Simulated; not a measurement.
# B2Pt6Na2, PBE: a self-consistent calculation at fixed positions

Program: an electronic-structure code (development build), plane waves with its own PAW datasets. The cell is strained, with displaced atoms. It was generated, and needn't be a real material.

## Input

Lengths are in Å, energies in eV and positions fractional. Keys for the starting density, mixing and convergence are left out.

```yaml
crystal:
  lattice:
    - [2.847559, 4.864381, -0.056302]
    - [-2.861965, 4.872699, -0.102438]
    - [0.045778, -0.090938, 5.568279]
  atoms:
    - { symbol: B, position: [0.323891, 0.324035, 0.514143] }
    - { symbol: B, position: [0.685206, 0.643673, 0.518875] }
    - { symbol: Pt, position: [0.512365, 0.476945, 0.23828] }
    - { symbol: Pt, position: [0.48525, 0.000495, 0.255164] }
    - { symbol: Pt, position: [0.992403, 0.499829, 0.255353] }
    - { symbol: Pt, position: [0.008538, 0.489328, 0.757989] }
    - { symbol: Pt, position: [0.492906, 0.982919, 0.774405] }
    - { symbol: Pt, position: [0.480583, 0.527572, 0.75346] }
    - { symbol: Na, position: [0.976283, 0.010543, 0.008221] }
    - { symbol: Na, position: [0.969412, 0.998786, 0.49598] }
kpoints:
  mp_grid: { grid: [4, 4, 3], shift: [0.5, 0.5, 0.0] }
magnetization:
  spin_polarized: false
scf:
  occupations: { method: fermi_dirac, width: 0.0917 }
  lower_state_search: "off"
hamiltonian:
  pseudopotentials: { kind: paw }
  xc: pbe
basis:
  ecutwfc: 420
```

## Result

- Free energy: -78426.7792 eV per cell, -7842.6779 eV per atom (its zero depends on the PAW datasets)
- Energy extrapolated to zero smearing: -78426.7249 eV per cell
- Valence electrons: 132
- k-points at the start of the run: 24
- Spin: not polarised

Electrons near each atom are the smooth valence density's integral over a sphere (radii in Å: B 1.15, Pt 1.40, Na 1.40). The spheres may overlap, only waves up to 11 Å⁻¹ are summed, and the values aren't ionic charges.

| Atom | Electrons |
|---|---|
| B 1 | 3.24 |
| B 2 | 3.32 |
| Pt 3 | 17.02 |
| Pt 4 | 17.07 |
| Pt 5 | 17.12 |
| Pt 6 | 17.19 |
| Pt 7 | 17.08 |
| Pt 8 | 17.17 |
| Na 9 | 8.41 |
| Na 10 | 8.37 |

Long-wave Fourier components of the smooth valence density, as its integral over the cell times exp(-iG·r), in electrons:

| h k l | d, Å | Re | Im |
|---|---|---|---|
| 0 0 1 | 5.566 | -1.09 | -0.29 |
| 0 1 0 | 4.930 | -15.9 | 0.24 |
| 1 0 0 | 4.919 | -15.8 | -0.04 |
| 1 1 0 | 4.867 | -16.1 | -2.20 |
| 0 1 -1 | 3.748 | 6.72 | 0.64 |
| 1 1 -1 | 3.724 | -0.44 | -0.42 |
| 1 0 -1 | 3.690 | -4.25 | 0.18 |
| 1 0 1 | 3.681 | 2.25 | -0.98 |
| 0 1 1 | 3.636 | -2.64 | -1.15 |
| 1 1 1 | 3.606 | 3.41 | -1.36 |
| 1 -1 0 | 2.854 | -6.26 | 3.38 |
| 1 2 0 | 2.824 | -4.70 | -0.17 |
| 2 1 0 | 2.818 | -6.26 | 6.69 |
| 0 0 2 | 2.783 | -44.4 | 3.46 |

This state isn't known to be the ground state.
